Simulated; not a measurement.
# K2O2, r2SCAN: a self-consistent calculation at fixed positions

Program: an electronic-structure code (development build), plane waves with its own PAW datasets. The cell is a crystal's, with a point defect. It was generated, and needn't be a real material.

## Input

Lengths are in Å, energies in eV and positions fractional. Keys for the starting density, mixing and convergence are left out.

```yaml
crystal:
  lattice:
    - [0.055211, 3.979065, 0.050274]
    - [4.105087, 0.055211, -0.169498]
    - [2.347577, 1.937817, -6.572348]
  atoms:
    - { symbol: K, position: [0.325507, 0.334479, 0.321332] }
    - { symbol: K, position: [0.647741, 0.655133, 0.687591] }
    - { symbol: O, position: [0.128296, 0.121729, 0.745172] }
    - { symbol: O, position: [0.882227, 0.87295, 0.254117] }
kpoints:
  mp_grid: { grid: [5, 5, 3], shift: [0.0, 0.0, 0.5] }
magnetization:
  spin_polarized: false
scf:
  occupations: { method: gaussian, width: 0.2426 }
  lower_state_search: "off"
hamiltonian:
  pseudopotentials: { kind: paw }
  xc: r2scan
basis:
  ecutwfc: 500
```

## Result

- Free energy: -4218.0479 eV per cell, -1054.5120 eV per atom (its zero depends on the PAW datasets)
- Energy extrapolated to zero smearing: -4217.8748 eV per cell
- Valence electrons: 30
- k-points at the start of the run: 38
- Spin: not polarised

Electrons near each atom are the smooth valence density's integral over a sphere (radii in Å: K 1.40, O 0.95). The spheres may overlap, only waves up to 11 Å⁻¹ are summed, and the values aren't ionic charges.

| Atom | Electrons |
|---|---|
| K 1 | 7.83 |
| K 2 | 7.83 |
| O 3 | 5.34 |
| O 4 | 5.33 |

Long-wave Fourier components of the smooth valence density, as the integral over the cell of the density times exp(-iG·r), in electrons:

| h k l | d, Å | Re | Im |
|---|---|---|---|
| 0 0 1 | 6.495 | -6.49 | 0.17 |
| 0 1 1 | 4.000 | 0.30 | 0.11 |
| 1 0 0 | 3.831 | 0.97 | -0.78 |
| 0 1 0 | 3.815 | 0.85 | -0.09 |
| 1 0 1 | 3.775 | 0.24 | -0.58 |
| 0 0 2 | 3.247 | -16.7 | 0.36 |
| 0 1 2 | 3.106 | 3.46 | -0.38 |
| 1 0 -1 | 2.968 | 3.53 | 1.33 |
| 1 1 1 | 2.894 | 18.4 | 0.74 |
| 1 0 2 | 2.891 | 3.11 | 0.46 |
| 0 1 -1 | 2.859 | 3.36 | 0.49 |
| 1 -1 0 | 2.812 | 17.9 | 0.06 |
| 1 1 2 | 2.683 | -4.11 | -0.20 |
| 1 -1 -1 | 2.655 | -3.89 | -0.28 |

This state isn't known to be the ground state.
